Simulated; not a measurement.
# IS4, r2SCAN: a self-consistent calculation at fixed positions

Program: an electronic-structure code (development build), plane waves with its own PAW datasets. The system is an isolated atom, molecule or cluster in a periodic box.

## Input

Lengths are in Å, energies in eV and positions fractional. Keys for the starting density, mixing and convergence are left out.

```yaml
crystal:
  lattice:
    - [14.264317, 0.0, 0.0]
    - [0.0, 14.264317, 0.0]
    - [0.0, 0.0, 14.264317]
  atoms:
    - { symbol: I, position: [0.5, 0.5, 0.5] }
    - { symbol: S, position: [0.58295701, 0.58295701, 0.58295701] }
    - { symbol: S, position: [0.58295701, 0.41704299, 0.41704299] }
    - { symbol: S, position: [0.41704299, 0.58295701, 0.41704299] }
    - { symbol: S, position: [0.41704299, 0.41704299, 0.58295701] }
kpoints:
  mp_grid: { grid: [1, 1, 1], shift: [0.0, 0.0, 0.0] }
magnetization:
  spin_polarized: true
scf:
  occupations: { method: fermi_dirac }
hamiltonian:
  pseudopotentials: { kind: paw }
  xc: r2scan
basis:
  ecutwfc: 500
```

## Result

- Free energy: -11142.1109 eV per cell, -2228.4222 eV per atom (its zero depends on the PAW datasets)
- Energy extrapolated to zero smearing: -11142.0059 eV per cell
- Valence electrons: 41
- k-points at the start of the run: 1
- Spin: collinear
- Total spin moment of the cell: about 0.9 μB

Electrons near each atom are the smooth valence density's integral over a sphere (radii in Å: I 1.40, S 1.32). The spheres may overlap, only waves up to 11 Å⁻¹ are summed, and the values aren't ionic charges. The spin moments are the program's own, from other spheres that don't overlap.

| Atom | Electrons | Spin moment, μB |
|---|---|---|
| I 1 | 16.37 | 0.00 |
| S 2 | 5.54 | 0.12 |
| S 3 | 5.54 | 0.12 |
| S 4 | 5.54 | 0.12 |
| S 5 | 5.54 | 0.12 |

Long-wave Fourier components of the smooth valence density, as its integral over the cell times exp(-iG·r), in electrons:

| h k l | d, Å | Re | Im |
|---|---|---|---|
| 0 0 1 | 14.264 | -36.5 | 0.00 |
| 0 1 0 | 14.264 | -36.5 | 0.00 |
| 1 0 0 | 14.264 | -36.5 | 0.00 |
| 0 1 1 | 10.086 | 32.7 | 0.00 |
| 0 1 -1 | 10.086 | 32.7 | 0.00 |
| 1 0 1 | 10.086 | 32.7 | 0.00 |
| 1 0 -1 | 10.086 | 32.7 | 0.00 |
| 1 1 0 | 10.086 | 32.7 | 0.00 |
| 1 -1 0 | 10.086 | 32.7 | 0.00 |
| 1 1 1 | 8.236 | -29.5 | -2.58 |
| 1 1 -1 | 8.236 | -29.5 | 2.58 |
| 1 -1 1 | 8.236 | -29.5 | 2.58 |
| 1 -1 -1 | 8.236 | -29.5 | -2.58 |
| 0 0 2 | 7.132 | 25.5 | 0.00 |

This state isn't known to be the ground state.
